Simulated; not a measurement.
# K2SeBr6Cl, PBE: a self-consistent calculation at fixed positions

Program: an electronic-structure code (development build), plane waves with its own PAW datasets. The cell is a crystal's, with a point defect. It was generated, and needn't be a real material.

## Input

Lengths are in Å, energies in eV and positions fractional. Keys for the starting density, mixing and convergence are left out.

```yaml
crystal:
  lattice:
    - [-0.030802, 5.304951, 5.277629]
    - [5.267251, 0.071402, 5.175425]
    - [5.22567, 5.161167, 0.112982]
  atoms:
    - { symbol: K, position: [0.244769, 0.248825, 0.257261] }
    - { symbol: K, position: [0.741776, 0.741142, 0.772341] }
    - { symbol: Se, position: [0.000616, 0.021661, 0.993422] }
    - { symbol: Br, position: [0.767125, 0.240755, 0.21955] }
    - { symbol: Br, position: [0.244266, 0.747499, 0.248372] }
    - { symbol: Br, position: [0.242036, 0.76288, 0.739808] }
    - { symbol: Br, position: [0.763392, 0.257442, 0.735064] }
    - { symbol: Br, position: [0.24398, 0.230522, 0.772978] }
    - { symbol: Br, position: [0.757496, 0.752913, 0.254347] }
    - { symbol: Cl, position: [0.505036, 0.445198, 0.594304] }
kpoints:
  mp_grid: { grid: [3, 3, 3], shift: [0.0, 0.5, 0.5] }
magnetization:
  spin_polarized: false
scf:
  occupations: { method: fermi_dirac }
  lower_state_search: "off"
hamiltonian:
  pseudopotentials: { kind: paw }
  xc: pbe
total_charge: -2
basis:
  ecutwfc: 420
```

## Result

- Free energy: -26315.3924 eV per cell, -2631.5392 eV per atom (its zero depends on the PAW datasets)
- Energy extrapolated to zero smearing: -26315.3133 eV per cell
- Valence electrons: 85
- k-points at the start of the run: 14
- Spin: not polarised

Electrons near each atom are the smooth valence density's integral over a sphere (radii in Å: K 1.40, Se 1.40, Br 1.40, Cl 1.28). The spheres may overlap, only waves up to 11 Å⁻¹ are summed, and the values aren't ionic charges.

| Atom | Electrons |
|---|---|
| K 1 | 7.81 |
| K 2 | 7.81 |
| Se 3 | 15.34 |
| Br 4 | 6.26 |
| Br 5 | 6.20 |
| Br 6 | 6.21 |
| Br 7 | 6.40 |
| Br 8 | 6.28 |
| Br 9 | 6.18 |
| Cl 10 | 6.53 |

Long-wave Fourier components of the smooth valence density, as its integral over the cell times exp(-iG·r), in electrons:

| h k l | d, Å | Re | Im |
|---|---|---|---|
| 1 0 0 | 6.122 | 10.3 | 0.00 |
| 1 1 1 | 6.075 | 10.1 | 0.29 |
| 0 1 0 | 5.962 | 9.41 | -3.63 |
| 0 0 1 | 5.899 | 10.9 | 3.63 |
| 0 1 1 | 5.261 | 16.0 | -2.93 |
| 1 0 1 | 5.194 | 14.9 | -2.13 |
| 1 1 0 | 5.167 | 15.7 | -2.58 |
| 2 1 1 | 3.741 | 20.3 | -1.36 |
| 1 -1 0 | 3.722 | 20.0 | -0.17 |
| 1 2 1 | 3.691 | 20.1 | -3.01 |
| 1 0 -1 | 3.682 | 19.7 | 3.33 |
| 1 1 2 | 3.671 | 18.8 | -8.42 |
| 0 1 -1 | 3.589 | 18.2 | 1.16 |
| 1 -1 -1 | 3.186 | 7.11 | 0.40 |

This state isn't known to be the ground state.
